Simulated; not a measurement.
# ThBa2Cu2S5, BLYP with spin-orbit coupling: a self-consistent calculation at fixed positions

Program: an electronic-structure code (development build), plane waves with its own PAW datasets. The cell matches entry 1562707 of the Crystallography Open Database, at 1.011 times its volume per atom.

## Input

Lengths are in Å, energies in eV and positions fractional. Keys for the starting density, mixing and convergence are left out.

```yaml
crystal:
  lattice:
    - [0.0, 4.130971, 0.0]
    - [6.805628, -2.065485, 0.0]
    - [-2.705801, 2.065485, -8.446635]
  atoms:
    - { symbol: Th, position: [0.0, 0.0, 0.0] }
    - { symbol: Ba, position: [0.17549, 0.65858, 0.3076] }
    - { symbol: Ba, position: [0.82451, 0.34142, 0.6924] }
    - { symbol: Cu, position: [0.55513, 0.81054, 0.70028] }
    - { symbol: Cu, position: [0.44487, 0.18946, 0.29972] }
    - { symbol: S, position: [0.14893, 0.9839, 0.68604] }
    - { symbol: S, position: [0.85107, 0.0161, 0.31396] }
    - { symbol: S, position: [0.38445, 0.70392, 0.93502] }
    - { symbol: S, position: [0.61555, 0.29608, 0.06498] }
    - { symbol: S, position: [0.5, 0.5, 0.5] }
kpoints:
  mp_grid: { grid: [5, 3, 2], shift: [0.5, 0.5, 0.5] }
magnetization:
  noncollinear: true
  spin_orbit: true
scf:
  occupations: { method: methfessel_paxton, width: 0.0258 }
hamiltonian:
  pseudopotentials: { kind: paw_fr }
  xc: blyp
basis:
  ecutwfc: 420
```

## Result

- Free energy: -43104.3920 eV per cell, -4310.4392 eV per atom (its zero depends on the PAW datasets)
- Energy extrapolated to zero smearing: -43104.3920 eV per cell
- Valence electrons: 100
- k-points at the start of the run: 15
- Spin: spinor wavefunctions, with every site's spin moment under 0.01 μB

Electrons near each atom are the smooth valence density's integral over a sphere (radii in Å: Th 1.40, Ba 1.40, Cu 1.40, S 1.32). The spheres may overlap, only waves up to 11 Å⁻¹ are summed, and the values aren't ionic charges.

| Atom | Electrons |
|---|---|
| Th 1 | 8.58 |
| Ba 2 | 7.37 |
| Ba 3 | 7.37 |
| Cu 4 | 18.65 |
| Cu 5 | 18.65 |
| S 6 | 5.46 |
| S 7 | 5.46 |
| S 8 | 5.44 |
| S 9 | 5.44 |
| S 10 | 5.52 |

Long-wave Fourier components of the smooth valence density, as the integral over the cell of the density times exp(-iG·r), in electrons:

| h k l | d, Å | Re | Im |
|---|---|---|---|
| 0 0 1 | 8.447 | -6.87 | 0.00 |
| 0 1 0 | 6.481 | 16.2 | 0.00 |
| 0 1 -1 | 6.122 | 30.5 | 0.00 |
| 0 1 1 | 4.519 | -20.1 | 0.00 |
| 0 0 2 | 4.223 | -24.3 | 0.00 |
| 0 1 -2 | 4.167 | -17.1 | 0.00 |
| 1 0 0 | 3.914 | -24.8 | 0.00 |
| 1 -1 1 | 3.914 | -24.8 | 0.00 |
| 1 0 1 | 3.757 | -0.77 | 0.00 |
| 1 -1 0 | 3.757 | -0.77 | 0.00 |
| 0 2 -1 | 3.391 | 29.1 | 0.00 |
| 1 0 -1 | 3.376 | 19.9 | 0.00 |
| 1 -1 2 | 3.376 | 19.9 | 0.00 |
| 0 2 0 | 3.241 | -16.5 | 0.00 |

This state isn't known to be the ground state.
